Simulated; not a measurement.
# P7Ge7, PBE: a self-consistent calculation at fixed positions

Program: an electronic-structure code (development build), plane waves with its own PAW datasets. The cell is a slab in vacuum. It was generated, and needn't be a real material.

## Input

Lengths are in Å, energies in eV and positions fractional. Keys for the starting density, mixing and convergence are left out.

```yaml
crystal:
  lattice:
    - [5.167062, 0.0, 0.0]
    - [-0.005403, -3.791385, 0.0]
    - [0.0, 0.0, 28.69152148]
  atoms:
    - { symbol: P, position: [0.769481, 0.33875, 0.29444797] }
    - { symbol: P, position: [0.288236, 0.77983, 0.3577849] }
    - { symbol: P, position: [0.810231, 0.197749, 0.4298208] }
    - { symbol: P, position: [0.309478, 0.658277, 0.49437334] }
    - { symbol: P, position: [0.821189, 0.085046, 0.56384415] }
    - { symbol: P, position: [0.303869, 0.527753, 0.63352544] }
    - { symbol: P, position: [0.799642, 0.010806, 0.69106854] }
    - { symbol: Ge, position: [0.291814, 0.247142, 0.30545717] }
    - { symbol: Ge, position: [0.799027, 0.67843, 0.37496879] }
    - { symbol: Ge, position: [0.307638, 0.12991, 0.43493595] }
    - { symbol: Ge, position: [0.797487, 0.583829, 0.50143432] }
    - { symbol: Ge, position: [0.261808, 0.017875, 0.56823122] }
    - { symbol: Ge, position: [0.802132, 0.436903, 0.63591871] }
    - { symbol: Ge, position: [0.327997, 0.930134, 0.70555203] }
kpoints:
  mp_grid: { grid: [4, 5, 1], shift: [0.0, 0.0, 0.0] }
magnetization:
  spin_polarized: false
scf:
  occupations: { method: fermi_dirac }
hamiltonian:
  pseudopotentials: { kind: paw }
  xc: pbe
basis:
  ecutwfc: 420
```

## Result

- Free energy: -35350.9367 eV per cell, -2525.0669 eV per atom (its zero depends on the PAW datasets)
- Energy extrapolated to zero smearing: -35350.8310 eV per cell
- Valence electrons: 133
- k-points at the start of the run: 11
- Spin: not polarised

Electrons near each atom are the smooth valence density's integral over a sphere (radii in Å: P 1.39, Ge 1.40). The spheres may overlap, only waves up to 11 Å⁻¹ are summed, and the values aren't ionic charges.

| Atom | Electrons |
|---|---|
| P 1 | 4.13 |
| P 2 | 4.57 |
| P 3 | 4.60 |
| P 4 | 4.53 |
| P 5 | 4.56 |
| P 6 | 4.44 |
| P 7 | 4.46 |
| Ge 8 | 12.85 |
| Ge 9 | 12.83 |
| Ge 10 | 12.84 |
| Ge 11 | 12.80 |
| Ge 12 | 12.85 |
| Ge 13 | 12.99 |
| Ge 14 | 12.59 |

Long-wave Fourier components of the smooth valence density, as its integral over the cell times exp(-iG·r), in electrons:

| h k l | d, Å | Re | Im |
|---|---|---|---|
| 0 0 1 | 28.692 | -90.5 | 0.65 |
| 0 0 2 | 14.346 | 10.0 | 0.83 |
| 0 0 3 | 9.564 | 28.3 | -2.70 |
| 0 0 4 | 7.173 | -9.65 | 2.09 |
| 0 0 5 | 5.738 | -14.7 | 0.15 |
| 1 0 0 | 5.167 | -1.77 | -7.67 |
| 1 0 1 | 5.085 | -2.50 | 0.27 |
| 1 0 -1 | 5.085 | -1.08 | 0.92 |
| 1 0 2 | 4.861 | 7.68 | 6.76 |
| 1 0 -2 | 4.861 | 4.84 | 10.7 |
| 0 0 6 | 4.782 | 7.87 | -0.75 |
| 1 0 3 | 4.546 | -2.19 | 1.27 |
| 1 0 -3 | 4.546 | -3.44 | -7.93 |
| 1 0 4 | 4.192 | -10.8 | -14.5 |

This state isn't known to be the ground state.
